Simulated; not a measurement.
# Sc2P2O8, PBEsol: a self-consistent calculation at fixed positions

Program: an electronic-structure code (development build), plane waves with its own PAW datasets. The cell matches entry 1530428 of the Crystallography Open Database, at 0.978 times its volume per atom.

## Input

Lengths are in Å, energies in eV and positions fractional. Keys for the starting density, mixing and convergence are left out.

```yaml
crystal:
  lattice:
    - [-3.262779, 3.262779, 2.874164]
    - [3.262779, -3.262779, 2.874164]
    - [3.262779, 3.262779, -2.874164]
  atoms:
    - { symbol: Sc, position: [0.875, 0.125, 0.75] }
    - { symbol: Sc, position: [0.125, 0.875, 0.25] }
    - { symbol: P, position: [0.625, 0.375, 0.25] }
    - { symbol: P, position: [0.375, 0.625, 0.75] }
    - { symbol: O, position: [0.6376, 0.2071, 0.4305] }
    - { symbol: O, position: [0.2071, 0.2766, 0.5695] }
    - { symbol: O, position: [0.2766, 0.2071, 0.0695] }
    - { symbol: O, position: [0.2071, 0.6376, 0.9305] }
    - { symbol: O, position: [0.3624, 0.7929, 0.5695] }
    - { symbol: O, position: [0.7929, 0.3624, 0.0695] }
    - { symbol: O, position: [0.7234, 0.7929, 0.9305] }
    - { symbol: O, position: [0.7929, 0.7234, 0.4305] }
kpoints:
  mp_grid: { grid: [4, 4, 4], shift: [0.0, 0.0, 0.0] }
magnetization:
  spin_polarized: false
scf:
  occupations: { method: fermi_dirac }
  lower_state_search: "off"
hamiltonian:
  pseudopotentials: { kind: paw }
  xc: pbesol
basis:
  ecutwfc: 420
```

## Result

- Free energy: -10204.9397 eV per cell, -850.4116 eV per atom (its zero depends on the PAW datasets)
- Energy extrapolated to zero smearing: -10204.9397 eV per cell
- Valence electrons: 80
- k-points at the start of the run: 13
- Spin: not polarised

Electrons near each atom are the smooth valence density's integral over a sphere (radii in Å: Sc 1.40, P 1.39, O 0.95). The spheres may overlap, only waves up to 11 Å⁻¹ are summed, and the values aren't ionic charges.

| Atom | Electrons |
|---|---|
| Sc 1 | 9.87 |
| Sc 2 | 9.87 |
| P 3 | 10.18 |
| P 4 | 10.18 |
| O 5 | 5.94 |
| O 6 | 5.94 |
| O 7 | 5.94 |
| O 8 | 5.94 |
| O 9 | 5.94 |
| O 10 | 5.94 |
| O 11 | 5.94 |
| O 12 | 5.94 |

Long-wave Fourier components of the smooth valence density, as its integral over the cell times exp(-iG·r), in electrons:

| h k l | d, Å | Re | Im |
|---|---|---|---|
| 0 1 0 | 4.313 | 4.39 | 0.00 |
| 0 1 -1 | 4.313 | -4.39 | 0.00 |
| 1 0 0 | 4.313 | 4.39 | 0.00 |
| 1 0 -1 | 4.313 | 4.39 | 0.00 |
| 1 -1 1 | 3.263 | -23.6 | 0.00 |
| 1 -1 -1 | 3.263 | 23.6 | 0.00 |
| 0 1 1 | 2.602 | -3.12 | 0.00 |
| 0 1 -2 | 2.602 | 3.12 | 0.00 |
| 1 0 1 | 2.602 | 3.12 | 0.00 |
| 1 0 -2 | 2.602 | 3.12 | 0.00 |
| 1 -2 0 | 2.602 | 3.12 | 0.00 |
| 1 -2 1 | 2.602 | 3.12 | 0.00 |
| 2 -1 0 | 2.602 | 3.12 | 0.00 |
| 2 -1 -1 | 2.602 | -3.12 | 0.00 |

This state isn't known to be the ground state.
